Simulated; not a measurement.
# Pb3Ce, r2SCAN: a self-consistent calculation at fixed positions

Program: an electronic-structure code (development build), plane waves with its own PAW datasets. The cell is strained, with displaced atoms. It was generated, and needn't be a real material.

## Input

Lengths are in Å, energies in eV and positions fractional. Keys for the starting density, mixing and convergence are left out.

```yaml
crystal:
  lattice:
    - [4.938453, 0.023447, 0.035675]
    - [0.023447, 4.814239, 0.007899]
    - [0.035675, 0.007899, 4.926846]
  atoms:
    - { symbol: Pb, position: [0.058071, 0.430589, 0.50571] }
    - { symbol: Pb, position: [0.490782, 0.99854, 0.506883] }
    - { symbol: Pb, position: [0.503359, 0.560783, 0.974076] }
    - { symbol: Ce, position: [0.002288, 0.994506, 0.95943] }
kpoints:
  mp_grid: { grid: [4, 4, 4], shift: [0.5, 0.5, 0.0] }
magnetization:
  spin_polarized: true
scf:
  occupations: { method: fermi_dirac, width: 0.0136 }
hamiltonian:
  pseudopotentials: { kind: paw }
  xc: r2scan
basis:
  ecutwfc: 500
```

## Result

- Free energy: -42353.5976 eV per cell, -10588.3994 eV per atom (its zero depends on the PAW datasets)
- Energy extrapolated to zero smearing: -42353.5971 eV per cell
- Valence electrons: 54
- k-points at the start of the run: 32
- Spin: collinear
- Total spin moment of the cell: about 1.4 μB

Electrons near each atom are the smooth valence density's integral over a sphere (radii in Å: Pb 1.40, Ce 1.40). The spheres may overlap, only waves up to 11 Å⁻¹ are summed, and the values aren't ionic charges. The spin moments are the program's own, from other spheres that don't overlap.

| Atom | Electrons | Spin moment, μB |
|---|---|---|
| Pb 1 | 12.12 | 0.03 |
| Pb 2 | 12.13 | 0.04 |
| Pb 3 | 12.10 | 0.03 |
| Ce 4 | 9.36 | 1.10 |

Long-wave Fourier components of the smooth valence density, as its integral over the cell times exp(-iG·r), in electrons:

| h k l | d, Å | Re | Im |
|---|---|---|---|
| 1 0 0 | 4.938 | -3.43 | -4.37 |
| 0 0 1 | 4.926 | -3.13 | 4.66 |
| 0 1 0 | 4.814 | -0.99 | -0.16 |
| 1 0 1 | 3.513 | -2.37 | 3.68 |
| 1 1 0 | 3.464 | -3.65 | -4.46 |
| 1 0 -1 | 3.463 | -2.65 | 3.66 |
| 0 1 1 | 3.449 | -3.69 | 7.12 |
| 0 1 -1 | 3.438 | -2.86 | 6.60 |
| 1 -1 0 | 3.431 | -1.00 | 8.43 |
| 1 1 1 | 2.850 | 25.1 | -0.11 |
| 1 -1 1 | 2.826 | 21.8 | -0.81 |
| 1 1 -1 | 2.817 | 23.7 | -3.20 |
| 1 -1 -1 | 2.805 | 22.6 | -4.05 |
| 2 0 0 | 2.469 | 19.2 | -3.66 |

This state isn't known to be the ground state. An open f shell has many self-consistent states, and a run often ends in a higher one.
